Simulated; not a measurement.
# Ti4Na4S8, PBE +U: a self-consistent calculation at fixed positions

Program: an electronic-structure code (development build), plane waves with its own PAW datasets. The cell is a slab in vacuum. It was generated, and needn't be a real material.

## Input

Lengths are in Å, energies in eV and positions fractional. Keys for the starting density, mixing and convergence are left out.

```yaml
crystal:
  lattice:
    - [3.669989, 0.0, 0.0]
    - [1.728096, -2.89235, 0.0]
    - [0.0, 0.0, 41.37867578]
  atoms:
    - { symbol: Ti, position: [0.87465, 0.927475, 0.23489728], spin: 1.0 }
    - { symbol: Ti, position: [0.621181, 0.550885, 0.39454974], spin: 1.0 }
    - { symbol: Ti, position: [0.355735, 0.236022, 0.5553245], spin: 1.0 }
    - { symbol: Ti, position: [0.090061, 0.889564, 0.71712008], spin: 1.0 }
    - { symbol: Na, position: [0.267845, 0.194551, 0.31426171] }
    - { symbol: Na, position: [0.014829, 0.877278, 0.47493414] }
    - { symbol: Na, position: [0.743247, 0.588503, 0.63884895] }
    - { symbol: Na, position: [0.427446, 0.263865, 0.79458018] }
    - { symbol: S, position: [0.235803, 0.184475, 0.20541982] }
    - { symbol: S, position: [0.966033, 0.88586, 0.36690071] }
    - { symbol: S, position: [0.687013, 0.57498, 0.52735396] }
    - { symbol: S, position: [0.43212, 0.239075, 0.68667809] }
    - { symbol: S, position: [0.593135, 0.558095, 0.26274161] }
    - { symbol: S, position: [0.308332, 0.231288, 0.42132549] }
    - { symbol: S, position: [0.044499, 0.895044, 0.58361741] }
    - { symbol: S, position: [0.792066, 0.574746, 0.74680734] }
kpoints:
  mp_grid: { grid: [6, 6, 1], shift: [0.0, 0.0, 0.0] }
magnetization:
  spin_polarized: true
scf:
  occupations: { method: fermi_dirac }
hamiltonian:
  pseudopotentials: { kind: paw }
  xc: pbe
  hubbard:
    projectors: all-electron-ortho-atomic
    sites: [{ species: Ti, l: d, u_eff: 3.13 }]
efield:
  axis: 3
  dipole_correction: true
basis:
  ecutwfc: 420
```

## Result

- Free energy: -23166.2598 eV per cell, -1447.8912 eV per atom (its zero depends on the PAW datasets)
- Energy extrapolated to zero smearing: -23166.2286 eV per cell
- Valence electrons: 132
- k-points at the start of the run: 20
- Spin: collinear
- Total spin moment of the cell: about 3.5 μB

Electrons near each atom are the smooth valence density's integral over a sphere (radii in Å: Ti 1.40, Na 1.40, S 1.32). The spheres may overlap, only waves up to 11 Å⁻¹ are summed, and the values aren't ionic charges. The spin moments are the program's own, from other spheres that don't overlap.

| Atom | Electrons | Spin moment, μB |
|---|---|---|
| Ti 1 | 11.45 | 0.41 |
| Ti 2 | 11.59 | 0.72 |
| Ti 3 | 11.51 | 0.72 |
| Ti 4 | 11.36 | 0.77 |
| Na 5 | 8.26 | 0.00 |
| Na 6 | 8.24 | 0.00 |
| Na 7 | 8.28 | 0.00 |
| Na 8 | 8.27 | 0.01 |
| S 9 | 5.50 | -0.06 |
| S 10 | 5.67 | -0.01 |
| S 11 | 5.66 | -0.01 |
| S 12 | 5.62 | -0.02 |
| S 13 | 5.69 | -0.03 |
| S 14 | 5.70 | -0.01 |
| S 15 | 5.65 | -0.01 |
| S 16 | 5.64 | -0.02 |

Long-wave Fourier components of the smooth valence density, as its integral over the cell times exp(-iG·r), in electrons:

| h k l | d, Å | Re | Im |
|---|---|---|---|
| 0 0 1 | 41.379 | -59.2 | -1.11 |
| 0 0 2 | 20.689 | -27.0 | -0.93 |
| 0 0 3 | 13.793 | 5.75 | -0.28 |
| 0 0 4 | 10.345 | 19.5 | 3.38 |
| 0 0 5 | 8.276 | 11.8 | 5.27 |
| 0 0 6 | 6.896 | -20.3 | -20.9 |
| 0 0 7 | 5.911 | -0.88 | 18.2 |
| 0 0 8 | 5.172 | -1.11 | 1.17 |
| 0 0 9 | 4.598 | 5.69 | -4.46 |
| 0 0 10 | 4.138 | 5.02 | -6.97 |
| 0 0 11 | 3.762 | 0.94 | -5.76 |
| 0 0 12 | 3.448 | -15.2 | 36.1 |
| 0 0 13 | 3.183 | 8.64 | -32.4 |
| 1 0 0 | 3.151 | 0.59 | -2.87 |

This state isn't known to be the ground state.
